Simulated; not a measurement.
# Sn2S4, r2SCAN: a self-consistent calculation at fixed positions

Program: an electronic-structure code (development build), plane waves with its own PAW datasets. The cell is a known structure type with other elements put in, at an estimated volume, with no exact symmetry. It was generated, and needn't be a real material. It carries a charge of -1 e.

## Input

Lengths are in Å, energies in eV and positions fractional. Keys for the starting density, mixing and convergence are left out.

```yaml
crystal:
  lattice:
    - [5.37802556, 2.98196254, 0.05185256]
    - [-1.87115157, 3.11788791, -0.01283891]
    - [3.67397554, -0.06208434, 5.32125086]
  atoms:
    - { symbol: Sn, position: [0.967468, 0.975323, 0.030242], spin: 0.1667 }
    - { symbol: Sn, position: [0.532978, 0.397138, 0.968255], spin: 0.1667 }
    - { symbol: S, position: [0.197879, 0.106312, 0.268751], spin: 0.1667 }
    - { symbol: S, position: [0.718218, 0.523176, 0.284543], spin: 0.1667 }
    - { symbol: S, position: [0.31697, 0.324448, 0.717513], spin: 0.1667 }
    - { symbol: S, position: [0.820324, 0.818312, 0.722144], spin: 0.1667 }
kpoints:
  mp_grid: { grid: [4, 5, 4], shift: [0.0, 0.0, 0.5] }
magnetization:
  spin_polarized: true
scf:
  occupations: { method: fermi_dirac, width: 0.0957 }
hamiltonian:
  pseudopotentials: { kind: paw }
  xc: r2scan
basis:
  ecutwfc: 500
total_charge: -1.0
```

## Result

- Free energy: -15691.1542 eV per cell, -2615.1924 eV per atom (its zero depends on the PAW datasets)
- Energy extrapolated to zero smearing: -15691.1227 eV per cell
- Valence electrons: 53
- k-points at the start of the run: 40
- Spin: collinear, with every site's spin moment under 0.01 μB

Electrons near each atom are the smooth valence density's integral over a sphere (radii in Å: Sn 1.40, S 1.32). The spheres may overlap, only waves up to 11 Å⁻¹ are summed, and the values aren't ionic charges.

| Atom | Electrons |
|---|---|
| Sn 1 | 12.62 |
| Sn 2 | 12.50 |
| S 3 | 5.47 |
| S 4 | 5.65 |
| S 5 | 5.42 |
| S 6 | 5.58 |

Long-wave Fourier components of the smooth valence density, as the integral over the cell of the density times exp(-iG·r), in electrons:

| h k l | d, Å | Re | Im |
|---|---|---|---|
| 1 0 1 | 5.353 | 0.15 | -0.58 |
| 0 0 1 | 5.288 | 18.9 | 0.06 |
| 1 0 0 | 5.275 | 0.65 | 4.59 |
| 0 1 -1 | 3.444 | 2.41 | -1.18 |
| 0 1 0 | 3.430 | 0.89 | -5.50 |
| 1 -1 1 | 3.176 | 9.16 | -3.23 |
| 1 1 0 | 3.082 | 11.0 | 5.28 |
| 1 0 2 | 3.080 | -1.11 | -2.93 |
| 2 0 1 | 3.073 | 10.8 | 0.78 |
| 1 0 -1 | 3.036 | 0.00 | 6.56 |
| 1 -1 2 | 2.740 | 8.20 | -3.52 |
| 1 -1 0 | 2.705 | 19.2 | -8.40 |
| 2 0 2 | 2.676 | 22.5 | -1.11 |
| 1 1 1 | 2.666 | 6.30 | 3.58 |

This state isn't known to be the ground state.
